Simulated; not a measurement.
# Ba2Zn2P2F2, PBE: a self-consistent calculation at fixed positions

Program: an electronic-structure code (development build), plane waves with its own PAW datasets. The cell is strained, with displaced atoms. It was generated, and needn't be a real material.

## Input

Lengths are in Å, energies in eV and positions fractional. Keys for the starting density, mixing and convergence are left out.

```yaml
crystal:
  lattice:
    - [4.177019, -0.012834, 0.005347]
    - [-0.012834, 4.166144, -0.025142]
    - [0.012167, -0.057208, 9.574533]
  atoms:
    - { symbol: Ba, position: [0.27407, 0.227185, 0.335662] }
    - { symbol: Ba, position: [0.715727, 0.680796, 0.67252] }
    - { symbol: Zn, position: [0.262632, 0.78949, 0.041573] }
    - { symbol: Zn, position: [0.742377, 0.223417, 0.04535] }
    - { symbol: P, position: [0.712686, 0.753505, 0.175336] }
    - { symbol: P, position: [0.164499, 0.234407, 0.837041] }
    - { symbol: F, position: [0.21104, 0.736543, 0.501891] }
    - { symbol: F, position: [0.677918, 0.15557, 0.501053] }
kpoints:
  mp_grid: { grid: [4, 4, 2], shift: [0.5, 0.0, 0.0] }
magnetization:
  spin_polarized: false
scf:
  occupations: { method: gaussian, width: 0.1712 }
  lower_state_search: "off"
hamiltonian:
  pseudopotentials: { kind: paw }
  xc: pbe
basis:
  ecutwfc: 420
```

## Result

- Free energy: -21673.2687 eV per cell, -2709.1586 eV per atom (its zero depends on the PAW datasets)
- Energy extrapolated to zero smearing: -21673.2666 eV per cell
- Valence electrons: 68
- k-points at the start of the run: 16
- Spin: not polarised

Electrons near each atom are the smooth valence density's integral over a sphere (radii in Å: Ba 1.40, Zn 1.40, P 1.39, F 0.96). The spheres may overlap, only waves up to 11 Å⁻¹ are summed, and the values aren't ionic charges.

| Atom | Electrons |
|---|---|
| Ba 1 | 7.45 |
| Ba 2 | 7.38 |
| Zn 3 | 11.26 |
| Zn 4 | 11.28 |
| P 5 | 4.67 |
| P 6 | 4.30 |
| F 7 | 6.71 |
| F 8 | 6.72 |

Long-wave Fourier components of the smooth valence density, as its integral over the cell times exp(-iG·r), in electrons:

| h k l | d, Å | Re | Im |
|---|---|---|---|
| 0 0 1 | 9.574 | 4.20 | -5.93 |
| 0 0 2 | 4.787 | 20.2 | -10.0 |
| 1 0 0 | 4.177 | -3.62 | -0.17 |
| 0 1 0 | 4.166 | 5.87 | 0.46 |
| 0 1 -1 | 3.837 | 5.26 | 2.39 |
| 1 0 1 | 3.832 | -2.45 | 2.46 |
| 1 0 -1 | 3.825 | 5.18 | -1.23 |
| 0 1 1 | 3.803 | -2.03 | -4.25 |
| 0 0 3 | 3.191 | 3.89 | -12.4 |
| 0 1 -2 | 3.161 | -2.93 | 0.55 |
| 1 0 2 | 3.151 | 8.22 | 0.78 |
| 1 0 -2 | 3.143 | -11.1 | -3.32 |
| 0 1 2 | 3.124 | 15.2 | 0.61 |
| 1 -1 0 | 2.959 | -17.6 | -0.99 |

This state isn't known to be the ground state.
